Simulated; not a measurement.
# Cd2Hg2O8H2In2, r2SCAN: a self-consistent calculation at fixed positions

Program: an electronic-structure code (development build), plane waves with its own PAW datasets. The cell is a stack of two films. It was generated, and needn't be a real material.

## Input

Lengths are in Å, energies in eV and positions fractional. Keys for the starting density, mixing and convergence are left out.

```yaml
crystal:
  lattice:
    - [6.079848, -0.0123, -0.004319]
    - [-0.401207, -3.363449, -0.009021]
    - [-0.007574, 0.029682, 10.699444]
  atoms:
    - { symbol: Cd, position: [0.58463, 0.584089, 0.142211] }
    - { symbol: Cd, position: [0.407955, 0.972725, 0.438137] }
    - { symbol: Hg, position: [0.094497, 0.092916, 0.14648] }
    - { symbol: Hg, position: [0.889369, 0.479375, 0.42923] }
    - { symbol: O, position: [0.882901, 0.732582, 0.014623] }
    - { symbol: O, position: [0.692309, 0.126307, 0.307499] }
    - { symbol: O, position: [0.299462, 0.416971, 0.278554] }
    - { symbol: O, position: [0.084253, 0.820998, 0.56586] }
    - { symbol: H, position: [0.27388, 0.98506, 0.902586] }
    - { symbol: H, position: [0.779988, 0.482491, 0.751315] }
    - { symbol: O, position: [0.398901, 0.992067, 0.835788] }
    - { symbol: O, position: [0.891836, 0.480557, 0.828834] }
    - { symbol: O, position: [0.104261, 0.980699, 0.642947] }
    - { symbol: O, position: [0.613995, 0.488315, 0.65401] }
    - { symbol: In, position: [0.765599, 0.970061, 0.932382] }
    - { symbol: In, position: [0.242226, 0.491567, 0.738522] }
kpoints:
  mp_grid: { grid: [3, 5, 2], shift: [0.0, 0.0, 0.0] }
magnetization:
  spin_polarized: false
scf:
  occupations: { method: fermi_dirac }
  lower_state_search: "off"
hamiltonian:
  pseudopotentials: { kind: paw }
  xc: r2scan
basis:
  ecutwfc: 500
```

## Result

- Free energy: -59966.9984 eV per cell, -3747.9374 eV per atom (its zero depends on the PAW datasets)
- Energy extrapolated to zero smearing: -59966.9513 eV per cell
- Valence electrons: 156
- k-points at the start of the run: 16
- Spin: not polarised

Electrons near each atom are the smooth valence density's integral over a sphere (radii in Å: Cd 1.40, Hg 1.40, O 0.95, H 0.66, In 1.40). The spheres may overlap, only waves up to 11 Å⁻¹ are summed, and the values aren't ionic charges.

| Atom | Electrons |
|---|---|
| Cd 1 | 18.67 |
| Cd 2 | 18.55 |
| Hg 3 | 18.59 |
| Hg 4 | 18.61 |
| O 5 | 6.36 |
| O 6 | 5.58 |
| O 7 | 5.55 |
| O 8 | 7.15 |
| H 9 | 0.90 |
| H 10 | 0.88 |
| O 11 | 5.79 |
| O 12 | 5.85 |
| O 13 | 7.20 |
| O 14 | 5.48 |
| In 15 | 13.54 |
| In 16 | 11.51 |

Long-wave Fourier components of the smooth valence density, as its integral over the cell times exp(-iG·r), in electrons:

| h k l | d, Å | Re | Im |
|---|---|---|---|
| 0 0 1 | 10.699 | -4.24 | -16.8 |
| 1 0 0 | 6.038 | 4.33 | 2.31 |
| 0 0 2 | 5.350 | 1.60 | -1.36 |
| 1 0 -1 | 5.263 | -4.48 | 7.35 |
| 1 0 1 | 5.254 | 8.38 | 19.6 |
| 1 0 -2 | 4.008 | 19.0 | 21.0 |
| 1 0 2 | 4.000 | -4.51 | 12.1 |
| 0 0 3 | 3.566 | -21.7 | -26.9 |
| 0 1 0 | 3.364 | -0.10 | 4.58 |
| 0 1 -1 | 3.214 | 10.1 | 5.60 |
| 0 1 1 | 3.204 | -3.16 | 0.46 |
| 1 -1 0 | 3.096 | 5.11 | -12.9 |
| 1 0 -3 | 3.074 | 9.84 | 4.54 |
| 1 0 3 | 3.068 | -3.90 | 11.0 |

This state isn't known to be the ground state.
